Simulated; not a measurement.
# Th4Ag2, BLYP: a self-consistent calculation at fixed positions

Program: an electronic-structure code (development build), plane waves with its own PAW datasets. The cell is strained, with displaced atoms. It was generated, and needn't be a real material.

## Input

Lengths are in Å, energies in eV and positions fractional. Keys for the starting density, mixing and convergence are left out.

```yaml
crystal:
  lattice:
    - [-0.031893, -0.129436, 5.632082]
    - [3.666931, -3.882723, 2.879392]
    - [3.805478, 3.989378, -2.920819]
  atoms:
    - { symbol: Th, position: [0.674635, 0.510717, 0.839257] }
    - { symbol: Th, position: [0.159659, 0.17784, 0.475942] }
    - { symbol: Th, position: [0.322602, 0.498444, 0.185898] }
    - { symbol: Th, position: [0.834398, 0.830363, 0.508074] }
    - { symbol: Ag, position: [0.247504, 0.958994, 0.979679] }
    - { symbol: Ag, position: [0.756761, 0.975401, 0.957374] }
kpoints:
  mp_grid: { grid: [4, 4, 4], shift: [0.5, 0.0, 0.5] }
magnetization:
  spin_polarized: false
scf:
  occupations: { method: fermi_dirac }
  lower_state_search: "off"
hamiltonian:
  pseudopotentials: { kind: paw }
  xc: blyp
basis:
  ecutwfc: 420
```

## Result

- Free energy: -68272.5175 eV per cell, -11378.7529 eV per atom (its zero depends on the PAW datasets)
- Energy extrapolated to zero smearing: -68272.3892 eV per cell
- Valence electrons: 86
- k-points at the start of the run: 32
- Spin: not polarised

Electrons near each atom are the smooth valence density's integral over a sphere (radii in Å: Th 1.40, Ag 1.40). The spheres may overlap, only waves up to 11 Å⁻¹ are summed, and the values aren't ionic charges.

| Atom | Electrons |
|---|---|
| Th 1 | 8.67 |
| Th 2 | 8.63 |
| Th 3 | 8.64 |
| Th 4 | 8.68 |
| Ag 5 | 18.37 |
| Ag 6 | 18.38 |

Long-wave Fourier components of the smooth valence density, as the integral over the cell of the density times exp(-iG·r), in electrons:

| h k l | d, Å | Re | Im |
|---|---|---|---|
| 0 0 1 | 5.449 | 23.7 | 5.09 |
| 0 1 0 | 5.300 | 23.5 | 7.05 |
| 1 1 -1 | 4.650 | 4.54 | -1.07 |
| 1 0 -1 | 4.517 | 5.19 | 0.27 |
| 1 1 0 | 4.473 | 0.96 | 0.42 |
| 1 0 0 | 4.457 | 1.94 | 0.07 |
| 0 1 -1 | 3.867 | 19.9 | 0.30 |
| 0 1 1 | 3.735 | 14.9 | 11.9 |
| 1 1 -2 | 3.017 | -7.22 | -1.57 |
| 1 2 -1 | 2.953 | 16.8 | 0.58 |
| 1 0 -2 | 2.948 | 13.4 | -0.67 |
| 1 0 1 | 2.899 | -12.2 | -0.01 |
| 1 2 0 | 2.877 | -6.47 | 1.62 |
| 1 1 1 | 2.874 | 9.95 | -0.46 |

This state isn't known to be the ground state.
